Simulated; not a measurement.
# C6Al6Sc2, r2SCAN: a self-consistent calculation at fixed positions

Program: an electronic-structure code (development build), plane waves with its own PAW datasets. The cell is a crystal's, with a point defect. It was generated, and needn't be a real material.

## Input

Lengths are in Å, energies in eV and positions fractional. Keys for the starting density, mixing and convergence are left out.

```yaml
crystal:
  lattice:
    - [3.083571, 0.023305, -0.037239]
    - [-1.521603, 2.958969, -0.02692]
    - [-0.186205, -0.262936, 16.430611]
  atoms:
    - { symbol: C, position: [0.355688, 0.697767, 0.245239] }
    - { symbol: C, position: [0.6262, 0.283015, 0.747576] }
    - { symbol: Al, position: [0.323162, 0.649767, 0.589644] }
    - { symbol: C, position: [0.69168, 0.352963, 0.085359] }
    - { symbol: C, position: [0.321867, 0.634606, 0.915541] }
    - { symbol: C, position: [0.652312, 0.331348, 0.419194] }
    - { symbol: Sc, position: [0.001152, 0.004087, 0.000382] }
    - { symbol: Sc, position: [0.98359, 0.962824, 0.499186] }
    - { symbol: Al, position: [0.340609, 0.679601, 0.131502] }
    - { symbol: Al, position: [0.68938, 0.369075, 0.633036] }
    - { symbol: C, position: [0.342962, 0.670792, 0.374232] }
    - { symbol: Al, position: [0.678744, 0.34218, 0.869138] }
    - { symbol: Al, position: [0.322443, 0.697509, 0.747912] }
    - { symbol: Al, position: [0.646986, 0.329665, 0.252887] }
kpoints:
  mp_grid: { grid: [6, 6, 2], shift: [0.5, 0.5, 0.5] }
magnetization:
  spin_polarized: false
scf:
  occupations: { method: fermi_dirac }
  lower_state_search: "off"
hamiltonian:
  pseudopotentials: { kind: paw }
  xc: r2scan
basis:
  ecutwfc: 500
```

## Result

- Free energy: -9021.3620 eV per cell, -644.3830 eV per atom (its zero depends on the PAW datasets)
- Energy extrapolated to zero smearing: -9021.3134 eV per cell
- Valence electrons: 64
- k-points at the start of the run: 36
- Spin: not polarised

Electrons near each atom are the smooth valence density's integral over a sphere (radii in Å: C 1.06, Al 1.40, Sc 1.40). The spheres may overlap, only waves up to 11 Å⁻¹ are summed, and the values aren't ionic charges.

| Atom | Electrons |
|---|---|
| C 1 | 4.21 |
| C 2 | 4.33 |
| Al 3 | 3.70 |
| C 4 | 4.01 |
| C 5 | 4.03 |
| C 6 | 3.53 |
| Sc 7 | 9.95 |
| Sc 8 | 10.27 |
| Al 9 | 3.25 |
| Al 10 | 3.63 |
| C 11 | 3.31 |
| Al 12 | 3.16 |
| Al 13 | 3.44 |
| Al 14 | 3.14 |

Long-wave Fourier components of the smooth valence density, as its integral over the cell times exp(-iG·r), in electrons:

| h k l | d, Å | Re | Im |
|---|---|---|---|
| 0 0 1 | 16.421 | 0.10 | -1.13 |
| 0 0 2 | 8.211 | 13.8 | 1.80 |
| 0 0 3 | 5.474 | 0.82 | -2.76 |
| 0 0 4 | 4.105 | 12.6 | 2.48 |
| 0 0 5 | 3.284 | -0.76 | -0.17 |
| 0 1 0 | 2.969 | 4.02 | 1.19 |
| 0 1 -1 | 2.938 | -3.90 | -2.33 |
| 0 1 1 | 2.906 | 2.35 | -0.36 |
| 0 1 -2 | 2.821 | 14.0 | 1.77 |
| 0 1 2 | 2.765 | 8.53 | -0.93 |
| 1 0 0 | 2.752 | 3.63 | 0.43 |
| 0 0 6 | 2.737 | -0.39 | -1.88 |
| 1 0 -1 | 2.729 | 1.78 | -1.73 |
| 1 -1 0 | 2.721 | 4.22 | -0.59 |

This state isn't known to be the ground state.
